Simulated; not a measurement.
# As, r2SCAN: a self-consistent calculation at fixed positions

Program: an electronic-structure code (development build), plane waves with its own PAW datasets. The cell is a known structure type with other elements put in, at an estimated volume. It was generated, and needn't be a real material.

## Input

Lengths are in Å, energies in eV and positions fractional. Keys for the starting density, mixing and convergence are left out.

```yaml
crystal:
  lattice:
    - [0.0, 2.216669, 2.216669]
    - [2.216669, 0.0, 2.216669]
    - [2.216669, 2.216669, 0.0]
  atoms:
    - { symbol: As, position: [0.0, 0.0, 0.0] }
kpoints:
  mp_grid: { grid: [7, 7, 7], shift: [0.0, 0.0, 0.0] }
magnetization:
  spin_polarized: false
scf:
  occupations: { method: gaussian, width: 0.0462 }
  lower_state_search: "off"
hamiltonian:
  pseudopotentials: { kind: paw }
  xc: r2scan
basis:
  ecutwfc: 500
```

## Result

- Free energy: -4863.7230 eV per cell, -4863.7230 eV per atom (its zero depends on the PAW datasets)
- Energy extrapolated to zero smearing: -4863.7212 eV per cell
- Valence electrons: 15
- k-points at the start of the run: 20
- Spin: not polarised

Electrons near each atom are the smooth valence density's integral over a sphere (radii in Å: As 1.40). The spheres may overlap, only waves up to 11 Å⁻¹ are summed, and the values aren't ionic charges.

| Atom | Electrons |
|---|---|
| As 1 | 13.68 |

Long-wave Fourier components of the smooth valence density, as its integral over the cell times exp(-iG·r), in electrons:

| h k l | d, Å | Re | Im |
|---|---|---|---|
| 0 0 1 | 2.560 | 8.88 | 0.00 |
| 0 1 0 | 2.560 | 8.88 | 0.00 |
| 1 0 0 | 2.560 | 8.88 | 0.00 |
| 1 1 1 | 2.560 | 8.88 | 0.00 |
| 0 1 1 | 2.217 | 7.86 | 0.00 |
| 1 0 1 | 2.217 | 7.86 | 0.00 |
| 1 1 0 | 2.217 | 7.86 | 0.00 |
| 0 1 -1 | 1.567 | 5.44 | 0.00 |
| 1 0 -1 | 1.567 | 5.44 | 0.00 |
| 1 1 2 | 1.567 | 5.44 | 0.00 |
| 1 2 1 | 1.567 | 5.44 | 0.00 |
| 1 -1 0 | 1.567 | 5.44 | 0.00 |
| 2 1 1 | 1.567 | 5.44 | 0.00 |
| 0 1 2 | 1.337 | 4.32 | 0.00 |

This state isn't known to be the ground state.
